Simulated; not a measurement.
# Y2O2Pb2, r2SCAN: a self-consistent calculation at fixed positions

Program: an electronic-structure code (development build), plane waves with its own PAW datasets. The cell is a known structure type with other elements put in, then strained and with its atoms displaced. It was generated, and needn't be a real material.

## Input

Lengths are in Å, energies in eV and positions fractional. Keys for the starting density, mixing and convergence are left out.

```yaml
crystal:
  lattice:
    - [3.905349, 0.169441, -0.027987]
    - [0.169441, 4.130275, -0.032399]
    - [-0.047304, -0.054762, 6.620551]
  atoms:
    - { symbol: "Y", position: [0.978758, 0.500738, 0.206947] }
    - { symbol: "Y", position: [0.553079, 0.987826, 0.814385] }
    - { symbol: O, position: [0.022245, 0.025132, 0.004131] }
    - { symbol: O, position: [0.503136, 0.507763, 0.977018] }
    - { symbol: Pb, position: [0.936417, 0.486254, 0.636066] }
    - { symbol: Pb, position: [0.498164, 0.051038, 0.343936] }
kpoints:
  mp_grid: { grid: [5, 5, 3], shift: [0.5, 0.5, 0.5] }
magnetization:
  spin_polarized: false
scf:
  occupations: { method: methfessel_paxton, width: 0.0103 }
  lower_state_search: "off"
hamiltonian:
  pseudopotentials: { kind: paw }
  xc: r2scan
basis:
  ecutwfc: 500
```

## Result

- Free energy: -32701.3439 eV per cell, -5450.2240 eV per atom (its zero depends on the PAW datasets)
- Energy extrapolated to zero smearing: -32701.3439 eV per cell
- Valence electrons: 62
- k-points at the start of the run: 38
- Spin: not polarised

Electrons near each atom are the smooth valence density's integral over a sphere (radii in Å: Y 1.40, O 0.95, Pb 1.40). The spheres may overlap, only waves up to 11 Å⁻¹ are summed, and the values aren't ionic charges.

| Atom | Electrons |
|---|---|
| Y 1 | 9.01 |
| Y 2 | 9.06 |
| O 3 | 5.68 |
| O 4 | 5.67 |
| Pb 5 | 12.29 |
| Pb 6 | 12.33 |

Long-wave Fourier components of the smooth valence density, as its integral over the cell times exp(-iG·r), in electrons:

| h k l | d, Å | Re | Im |
|---|---|---|---|
| 0 0 1 | 6.620 | 2.75 | -0.68 |
| 0 1 0 | 4.119 | -0.53 | -3.97 |
| 1 0 0 | 3.895 | -0.51 | 6.11 |
| 0 1 -1 | 3.521 | 4.08 | 4.34 |
| 0 1 1 | 3.473 | -0.37 | -0.93 |
| 1 0 -1 | 3.377 | 2.60 | -2.91 |
| 1 0 1 | 3.337 | -4.62 | -0.53 |
| 0 0 2 | 3.310 | -3.74 | 1.89 |
| 1 1 0 | 2.957 | -14.8 | -2.17 |
| 1 1 -1 | 2.721 | 10.4 | -1.96 |
| 1 -1 0 | 2.718 | -13.0 | -2.81 |
| 1 1 1 | 2.679 | 14.8 | 1.31 |
| 0 1 -2 | 2.599 | -1.56 | -15.7 |
| 0 1 2 | 2.561 | 0.44 | 15.7 |

This state isn't known to be the ground state.
